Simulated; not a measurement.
# F8Sc2Li2, a composed functional: a self-consistent calculation at fixed positions

Program: an electronic-structure code (development build), plane waves with its own PAW datasets. The cell is strained, with displaced atoms. It was generated, and needn't be a real material.

## Input

Lengths are in Å, energies in eV and positions fractional. Keys for the starting density, mixing and convergence are left out.

```yaml
crystal:
  lattice:
    - [-0.017893, 4.985305, 0.017756]
    - [4.936173, -0.017893, 0.014435]
    - [2.444541, 2.465747, -5.002084]
  atoms:
    - { symbol: F, position: [0.092779, 0.327081, 0.936959] }
    - { symbol: F, position: [0.884887, 0.979578, 0.381657] }
    - { symbol: F, position: [0.499321, 0.714533, 0.92379] }
    - { symbol: F, position: [0.235078, 0.657872, 0.416785] }
    - { symbol: F, position: [0.925637, 0.722573, 0.028506] }
    - { symbol: F, position: [0.183626, 0.069798, 0.587269] }
    - { symbol: F, position: [0.522126, 0.251603, 0.064961] }
    - { symbol: F, position: [0.792292, 0.400367, 0.594839] }
    - { symbol: Sc, position: [0.876649, 0.631769, 0.726922] }
    - { symbol: Sc, position: [0.100334, 0.3715, 0.205654] }
    - { symbol: Li, position: [0.395373, 0.122252, 0.734725] }
    - { symbol: Li, position: [0.627152, 0.882207, 0.215155] }
kpoints:
  mp_grid: { grid: [4, 4, 4], shift: [0.0, 0.0, 0.0] }
magnetization:
  spin_polarized: false
scf:
  occupations: { method: fermi_dirac, width: 0.0526 }
  lower_state_search: "off"
hamiltonian:
  pseudopotentials: { kind: paw }
  xc:
    exchange: { pbe: { weight: 1.0, kappa: 1.246, mu: 0.1378 } }
    correlation: pbesol
basis:
  ecutwfc: 420
```

## Result

- Free energy: -11079.9775 eV per cell, -923.3315 eV per atom (its zero depends on the PAW datasets)
- Energy extrapolated to zero smearing: -11079.9775 eV per cell
- Valence electrons: 84
- k-points at the start of the run: 36
- Spin: not polarised

Electrons near each atom are the smooth valence density's integral over a sphere (radii in Å: F 0.96, Sc 1.40, Li 1.40). The spheres may overlap, only waves up to 11 Å⁻¹ are summed, and the values aren't ionic charges.

| Atom | Electrons |
|---|---|
| F 1 | 6.85 |
| F 2 | 6.81 |
| F 3 | 6.79 |
| F 4 | 6.77 |
| F 5 | 6.77 |
| F 6 | 6.75 |
| F 7 | 6.76 |
| F 8 | 6.83 |
| Sc 9 | 10.72 |
| Sc 10 | 10.67 |
| Li 11 | 3.68 |
| Li 12 | 3.71 |

Long-wave Fourier components of the smooth valence density, as its integral over the cell times exp(-iG·r), in electrons:

| h k l | d, Å | Re | Im |
|---|---|---|---|
| 0 0 1 | 5.018 | 4.14 | 1.44 |
| 1 0 0 | 4.478 | 16.9 | -0.60 |
| 1 0 1 | 4.452 | -13.5 | -0.21 |
| 0 1 0 | 4.440 | -9.75 | 0.32 |
| 0 1 1 | 4.419 | -11.7 | -5.16 |
| 1 -1 0 | 3.520 | 1.30 | -1.52 |
| 1 1 1 | 3.495 | 0.47 | -0.13 |
| 1 -1 -1 | 2.883 | -11.9 | 3.49 |
| 1 -1 1 | 2.881 | 17.9 | 4.80 |
| 1 1 0 | 2.880 | -12.0 | -1.69 |
| 1 1 2 | 2.856 | 6.89 | 10.6 |
| 1 0 -1 | 2.787 | -2.72 | 2.28 |
| 0 1 -1 | 2.777 | -4.43 | 2.63 |
| 1 0 2 | 2.769 | 2.08 | -3.94 |

This state isn't known to be the ground state.
